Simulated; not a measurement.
# CaCuC2O6, PBE +U: a self-consistent calculation at fixed positions

Program: an electronic-structure code (development build), plane waves with its own PAW datasets. The cell is a known structure type with other elements put in, at an estimated volume. It was generated, and needn't be a real material.

## Input

Lengths are in Å, energies in eV and positions fractional. Keys for the starting density, mixing and convergence are left out.

```yaml
crystal:
  lattice:
    - [4.82745899, 0.0, 0.0]
    - [-2.41373, 4.18070191, 0.0]
    - [-2.41373, 1.3935646, 5.35479785]
  atoms:
    - { symbol: Ca, position: [0.0, 0.0, 0.0] }
    - { symbol: Cu, position: [0.5, 0.5, 0.5] }
    - { symbol: C, position: [0.7577, 0.2423, 0.2731] }
    - { symbol: C, position: [0.2423, 0.7577, 0.7269] }
    - { symbol: O, position: [0.0389, 0.279, 0.268] }
    - { symbol: O, position: [0.721, 0.4919, 0.268] }
    - { symbol: O, position: [0.5081, 0.9611, 0.268] }
    - { symbol: O, position: [0.9611, 0.721, 0.732] }
    - { symbol: O, position: [0.279, 0.5081, 0.732] }
    - { symbol: O, position: [0.4919, 0.0389, 0.732] }
kpoints:
  mp_grid: { grid: [5, 5, 4], shift: [0.5, 0.5, 0.0] }
magnetization:
  spin_polarized: true
  magnetic_field: 44.86
scf:
  occupations: { method: fermi_dirac, width: 0.135 }
hamiltonian:
  pseudopotentials: { kind: paw }
  xc: pbe
  hubbard:
    projectors: all-electron-ortho-atomic
    sites: [{ species: Cu, l: d, u_eff: 5.71 }]
basis:
  ecutwfc: 420
```

## Result

- Free energy: -12348.8699 eV per cell, -1234.8870 eV per atom (its zero depends on the PAW datasets)
- Energy extrapolated to zero smearing: -12348.8645 eV per cell
- Valence electrons: 73
- k-points at the start of the run: 51
- Spin: collinear
- Total spin moment of the cell: about 1.0 μB

Electrons near each atom are the smooth valence density's integral over a sphere (radii in Å: Ca 1.40, Cu 1.40, C 1.06, O 0.95). The spheres may overlap, only waves up to 11 Å⁻¹ are summed, and the values aren't ionic charges. The spin moments are the program's own, from other spheres that don't overlap.

| Atom | Electrons | Spin moment, μB |
|---|---|---|
| Ca 1 | 8.50 | 0.00 |
| Cu 2 | 18.53 | 0.73 |
| C 3 | 5.92 | 0.00 |
| C 4 | 5.92 | 0.00 |
| O 5 | 5.97 | 0.02 |
| O 6 | 5.97 | 0.02 |
| O 7 | 5.96 | 0.04 |
| O 8 | 5.97 | 0.02 |
| O 9 | 5.97 | 0.02 |
| O 10 | 5.96 | 0.04 |

Eigenvalues of the Hubbard occupation matrices (spin up; spin down):

- Cu 2 3d: 0.99 0.99 1.00 1.00 1.00; 0.29 0.99 1.00 1.00 1.00

Long-wave Fourier components of the smooth valence density, as its integral over the cell times exp(-iG·r), in electrons:

| h k l | d, Å | Re | Im |
|---|---|---|---|
| 0 0 1 | 5.355 | -13.9 | 0.00 |
| 0 1 0 | 4.046 | -11.0 | 0.00 |
| 1 0 0 | 4.046 | -11.0 | 0.00 |
| 1 -1 -1 | 4.046 | -11.0 | 0.00 |
| 0 1 1 | 3.708 | 9.67 | 0.00 |
| 1 0 -1 | 3.708 | 9.69 | 0.00 |
| 1 -1 0 | 3.708 | 9.71 | 0.00 |
| 0 1 -1 | 2.896 | 30.5 | 0.00 |
| 1 0 1 | 2.896 | 30.4 | 0.00 |
| 1 -1 -2 | 2.896 | 30.4 | 0.00 |
| 0 0 2 | 2.677 | -8.91 | 0.00 |
| 0 1 2 | 2.547 | -4.62 | 0.00 |
| 1 0 -2 | 2.547 | -4.71 | 0.00 |
| 1 -1 1 | 2.547 | -4.71 | 0.00 |

This state isn't known to be the ground state.
